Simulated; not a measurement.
# Ag2Sc2O4, PBE: a self-consistent calculation at fixed positions

Program: an electronic-structure code (development build), plane waves with its own PAW datasets. The cell is disordered. It was generated, and needn't be a real material.

## Input

Lengths are in Å, energies in eV and positions fractional. Keys for the starting density, mixing and convergence are left out.

```yaml
crystal:
  lattice:
    - [4.972492, 0.539004, 0.432877]
    - [-0.645546, 4.791123, -0.035992]
    - [0.730676, -0.481735, 4.98678]
  atoms:
    - { symbol: Ag, position: [0.271338, 0.868742, 0.677082] }
    - { symbol: Ag, position: [0.558967, 0.859591, 0.164314] }
    - { symbol: Sc, position: [0.747078, 0.532514, 0.660843] }
    - { symbol: Sc, position: [0.060182, 0.15706, 0.200414] }
    - { symbol: O, position: [0.278042, 0.380389, 0.804803] }
    - { symbol: O, position: [0.590132, 0.328283, 0.155121] }
    - { symbol: O, position: [0.066037, 0.647949, 0.136436] }
    - { symbol: O, position: [0.836418, 0.022864, 0.800603] }
kpoints:
  mp_grid: { grid: [4, 4, 4], shift: [0.0, 0.5, 0.0] }
magnetization:
  spin_polarized: false
scf:
  occupations: { method: fermi_dirac }
  lower_state_search: "off"
hamiltonian:
  pseudopotentials: { kind: paw }
  xc: pbe
basis:
  ecutwfc: 420
```

## Result

- Free energy: -21718.5481 eV per cell, -2714.8185 eV per atom (its zero depends on the PAW datasets)
- Energy extrapolated to zero smearing: -21718.4840 eV per cell
- Valence electrons: 84
- k-points at the start of the run: 32
- Spin: not polarised

Electrons near each atom are the smooth valence density's integral over a sphere (radii in Å: Ag 1.40, Sc 1.40, O 0.95). The spheres may overlap, only waves up to 11 Å⁻¹ are summed, and the values aren't ionic charges.

| Atom | Electrons |
|---|---|
| Ag 1 | 18.02 |
| Ag 2 | 18.05 |
| Sc 3 | 9.21 |
| Sc 4 | 9.28 |
| O 5 | 5.41 |
| O 6 | 5.41 |
| O 7 | 5.41 |
| O 8 | 5.49 |

Long-wave Fourier components of the smooth valence density, as the integral over the cell of the density times exp(-iG·r), in electrons:

| h k l | d, Å | Re | Im |
|---|---|---|---|
| 0 0 1 | 4.907 | 9.40 | 1.38 |
| 1 0 0 | 4.900 | -7.28 | -4.78 |
| 0 1 0 | 4.799 | 13.0 | 13.8 |
| 1 0 1 | 3.916 | 7.24 | 9.18 |
| 0 1 -1 | 3.653 | 5.95 | 0.43 |
| 1 -1 0 | 3.429 | -7.16 | 2.47 |
| 1 1 0 | 3.428 | 0.50 | -15.9 |
| 0 1 1 | 3.245 | -1.11 | -5.62 |
| 1 -1 1 | 3.185 | 16.7 | 11.0 |
| 1 0 -1 | 3.144 | -11.4 | -0.63 |
| 1 1 1 | 2.903 | -5.35 | 20.7 |
| 1 1 -1 | 2.726 | -7.14 | -3.34 |
| 1 -1 -1 | 2.543 | -9.51 | 11.4 |
| 0 0 2 | 2.454 | -26.0 | -28.1 |

This state isn't known to be the ground state.
